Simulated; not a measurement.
# Sm3NIn, r2SCAN: a self-consistent calculation at fixed positions

Program: an electronic-structure code (development build), plane waves with its own PAW datasets. The cell matches entry 1533892 of the Crystallography Open Database, at 1.037 times its volume per atom.

## Input

Lengths are in Å, energies in eV and positions fractional. Keys for the starting density, mixing and convergence are left out.

```yaml
crystal:
  lattice:
    - [4.968124, 0.0, 0.0]
    - [0.0, 4.968124, 0.0]
    - [0.0, 0.0, 4.968124]
  atoms:
    - { symbol: Sm, position: [0.5, 0.5, 0.0] }
    - { symbol: Sm, position: [0.0, 0.5, 0.5] }
    - { symbol: Sm, position: [0.5, 0.0, 0.5] }
    - { symbol: "N", position: [0.5, 0.5, 0.5] }
    - { symbol: In, position: [0.0, 0.0, 0.0] }
kpoints:
  mp_grid: { grid: [4, 4, 4], shift: [0.5, 0.5, 0.5] }
magnetization:
  spin_polarized: false
scf:
  occupations: { method: fermi_dirac }
hamiltonian:
  pseudopotentials: { kind: paw }
  xc: r2scan
basis:
  ecutwfc: 500
```

## Result

- Free energy: -30760.9669 eV per cell, -6152.1934 eV per atom (its zero depends on the PAW datasets)
- Energy extrapolated to zero smearing: -30760.7003 eV per cell
- Valence electrons: 66
- k-points at the start of the run: 32 (the crystal's symmetry wasn't imposed)
- Spin: not polarised

Electrons near each atom are the smooth valence density's integral over a sphere (radii in Å: Sm 1.40, N 1.02, In 1.40). The spheres may overlap, only waves up to 11 Å⁻¹ are summed, and the values aren't ionic charges.

| Atom | Electrons |
|---|---|
| Sm 1 | 13.72 |
| Sm 2 | 13.72 |
| Sm 3 | 13.72 |
| N 4 | 4.85 |
| In 5 | 11.53 |

Long-wave Fourier components of the smooth valence density, as its integral over the cell times exp(-iG·r), in electrons:

| h k l | d, Å | Re | Im |
|---|---|---|---|
| 0 0 1 | 4.968 | -6.23 | 0.00 |
| 0 1 0 | 4.968 | -6.23 | 0.00 |
| 1 0 0 | 4.968 | -6.23 | 0.00 |
| 0 1 1 | 3.513 | 2.66 | 0.00 |
| 0 1 -1 | 3.513 | 2.64 | 0.00 |
| 1 0 1 | 3.513 | 2.64 | 0.00 |
| 1 0 -1 | 3.513 | 2.67 | 0.00 |
| 1 1 0 | 3.513 | 2.64 | 0.00 |
| 1 -1 0 | 3.513 | 2.67 | 0.00 |
| 1 1 1 | 2.868 | 28.6 | 0.00 |
| 1 1 -1 | 2.868 | 28.6 | 0.00 |
| 1 -1 1 | 2.868 | 28.6 | 0.00 |
| 1 -1 -1 | 2.868 | 28.6 | 0.00 |
| 0 0 2 | 2.484 | 30.3 | 0.00 |

This state isn't known to be the ground state.
